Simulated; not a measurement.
# Al2N2DyB2Co3, PBE: a self-consistent calculation at fixed positions

Program: an electronic-structure code (development build), plane waves with its own PAW datasets. The cell is a stack of two films. It was generated, and needn't be a real material.

## Input

Lengths are in Å, energies in eV and positions fractional. Keys for the starting density, mixing and convergence are left out.

```yaml
crystal:
  lattice:
    - [3.067078, 0.051102, 0.031847]
    - [-0.08351, -5.022855, -0.004485]
    - [0.08137, 0.007012, 7.912522]
  atoms:
    - { symbol: Al, position: [0.816742, 0.080778, 0.231526] }
    - { symbol: Al, position: [0.344524, 0.595374, 0.117711] }
    - { symbol: "N", position: [0.831146, 0.490135, 0.223485] }
    - { symbol: "N", position: [0.325382, 0.981772, 0.11664] }
    - { symbol: Dy, position: [0.877215, 0.650998, 0.850215] }
    - { symbol: B, position: [0.890682, 0.644349, 0.483166] }
    - { symbol: B, position: [0.898373, 0.136301, 0.666784] }
    - { symbol: Co, position: [0.399979, 0.892617, 0.576124] }
    - { symbol: Co, position: [0.390416, 0.377028, 0.574387] }
    - { symbol: Co, position: [0.405171, 0.145511, 0.845743] }
kpoints:
  mp_grid: { grid: [6, 4, 3], shift: [0.0, 0.0, 0.5] }
magnetization:
  spin_polarized: false
scf:
  occupations: { method: fermi_dirac }
  lower_state_search: "off"
hamiltonian:
  pseudopotentials: { kind: paw }
  xc: pbe
basis:
  ecutwfc: 420
```

## Result

- Free energy: -28136.3009 eV per cell, -2813.6301 eV per atom (its zero depends on the PAW datasets)
- Energy extrapolated to zero smearing: -28135.8746 eV per cell
- Valence electrons: 93
- k-points at the start of the run: 38
- Spin: not polarised

Electrons near each atom are the smooth valence density's integral over a sphere (radii in Å: Al 1.40, N 1.02, Dy 1.40, B 1.15, Co 1.39). The spheres may overlap, only waves up to 11 Å⁻¹ are summed, and the values aren't ionic charges.

| Atom | Electrons |
|---|---|
| Al 1 | 2.80 |
| Al 2 | 3.44 |
| N 3 | 4.97 |
| N 4 | 5.01 |
| Dy 5 | 18.15 |
| B 6 | 2.58 |
| B 7 | 2.98 |
| Co 8 | 17.16 |
| Co 9 | 17.06 |
| Co 10 | 16.85 |

Long-wave Fourier components of the smooth valence density, as its integral over the cell times exp(-iG·r), in electrons:

| h k l | d, Å | Re | Im |
|---|---|---|---|
| 0 0 1 | 7.911 | -6.46 | 33.2 |
| 0 1 0 | 5.021 | 0.65 | 0.78 |
| 0 1 -1 | 4.242 | 0.02 | -0.93 |
| 0 1 1 | 4.237 | 2.28 | 4.64 |
| 0 0 2 | 3.956 | 3.29 | -3.69 |
| 0 1 -2 | 3.109 | 3.50 | 5.62 |
| 0 1 2 | 3.105 | -0.09 | -1.77 |
| 1 0 0 | 3.065 | -19.3 | -12.2 |
| 1 0 1 | 2.878 | 20.3 | 1.49 |
| 1 0 -1 | 2.839 | 8.20 | 21.3 |
| 1 -1 0 | 2.656 | -2.38 | -28.1 |
| 0 0 3 | 2.637 | -29.5 | 29.4 |
| 1 1 0 | 2.578 | -25.6 | 0.54 |
| 1 -1 1 | 2.532 | 12.6 | -10.7 |

This state isn't known to be the ground state.
